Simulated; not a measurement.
# Ru6Lu2B4, PBE: a self-consistent calculation at fixed positions

Program: an electronic-structure code (development build), plane waves with its own PAW datasets. The cell is strained, with displaced atoms. It was generated, and needn't be a real material.

## Input

Lengths are in Å, energies in eV and positions fractional. Keys for the starting density, mixing and convergence are left out.

```yaml
crystal:
  lattice:
    - [2.749752, 4.77154, -0.037011]
    - [-2.759337, 4.753376, 3.037009]
    - [-0.054774, -0.015773, 6.049262]
  atoms:
    - { symbol: Ru, position: [0.499522, 0.50141, 0.001247] }
    - { symbol: Ru, position: [0.496682, 0.505852, 0.495584] }
    - { symbol: Ru, position: [0.497632, 0.001234, 0.254596] }
    - { symbol: Ru, position: [0.502294, 0.999542, 0.755812] }
    - { symbol: Ru, position: [0.997593, 0.499874, 0.001302] }
    - { symbol: Ru, position: [0.993462, 0.498256, 0.504025] }
    - { symbol: Lu, position: [0.002742, 0.004628, 0.994822] }
    - { symbol: Lu, position: [0.994468, 0.006539, 0.493064] }
    - { symbol: B, position: [0.335246, 0.32793, 0.336799] }
    - { symbol: B, position: [0.329549, 0.339565, 0.826715] }
    - { symbol: B, position: [0.663496, 0.663541, 0.162308] }
    - { symbol: B, position: [0.664836, 0.664911, 0.669178] }
kpoints:
  mp_grid: { grid: [4, 4, 4], shift: [0.5, 0.5, 0.5] }
magnetization:
  spin_polarized: false
scf:
  occupations: { method: gaussian, width: 0.0255 }
  lower_state_search: "off"
hamiltonian:
  pseudopotentials: { kind: paw }
  xc: pbe
basis:
  ecutwfc: 420
```

## Result

- Free energy: -65366.0475 eV per cell, -5447.1706 eV per atom (its zero depends on the PAW datasets)
- Energy extrapolated to zero smearing: -65366.0465 eV per cell
- Valence electrons: 158
- k-points at the start of the run: 32
- Spin: not polarised

Electrons near each atom are the smooth valence density's integral over a sphere (radii in Å: Ru 1.40, Lu 1.40, B 1.15). The spheres may overlap, only waves up to 11 Å⁻¹ are summed, and the values aren't ionic charges.

| Atom | Electrons |
|---|---|
| Ru 1 | 15.53 |
| Ru 2 | 15.51 |
| Ru 3 | 15.49 |
| Ru 4 | 15.53 |
| Ru 5 | 15.51 |
| Ru 6 | 15.49 |
| Lu 7 | 22.92 |
| Lu 8 | 22.92 |
| B 9 | 3.13 |
| B 10 | 3.13 |
| B 11 | 3.19 |
| B 12 | 3.17 |

Long-wave Fourier components of the smooth valence density, as its integral over the cell times exp(-iG·r), in electrons:

| h k l | d, Å | Re | Im |
|---|---|---|---|
| 0 1 1 | 5.131 | -0.17 | 0.08 |
| 0 0 1 | 5.070 | 0.08 | -0.36 |
| 1 1 0 | 4.766 | 11.9 | -2.30 |
| 1 0 0 | 4.759 | 11.7 | 0.74 |
| 0 1 0 | 4.744 | 11.7 | -1.13 |
| 1 0 -1 | 4.100 | 0.26 | -1.42 |
| 1 1 1 | 4.045 | -0.30 | -1.26 |
| 1 -1 -1 | 3.114 | 0.44 | -0.69 |
| 1 2 1 | 3.093 | -0.02 | -0.96 |
| 1 1 -1 | 3.090 | 0.15 | 0.39 |
| 1 0 1 | 3.063 | -0.27 | -0.53 |
| 0 1 2 | 3.024 | -18.2 | 3.49 |
| 0 2 1 | 2.818 | -0.12 | 0.40 |
| 0 1 -1 | 2.788 | 0.17 | 0.28 |

This state isn't known to be the ground state.
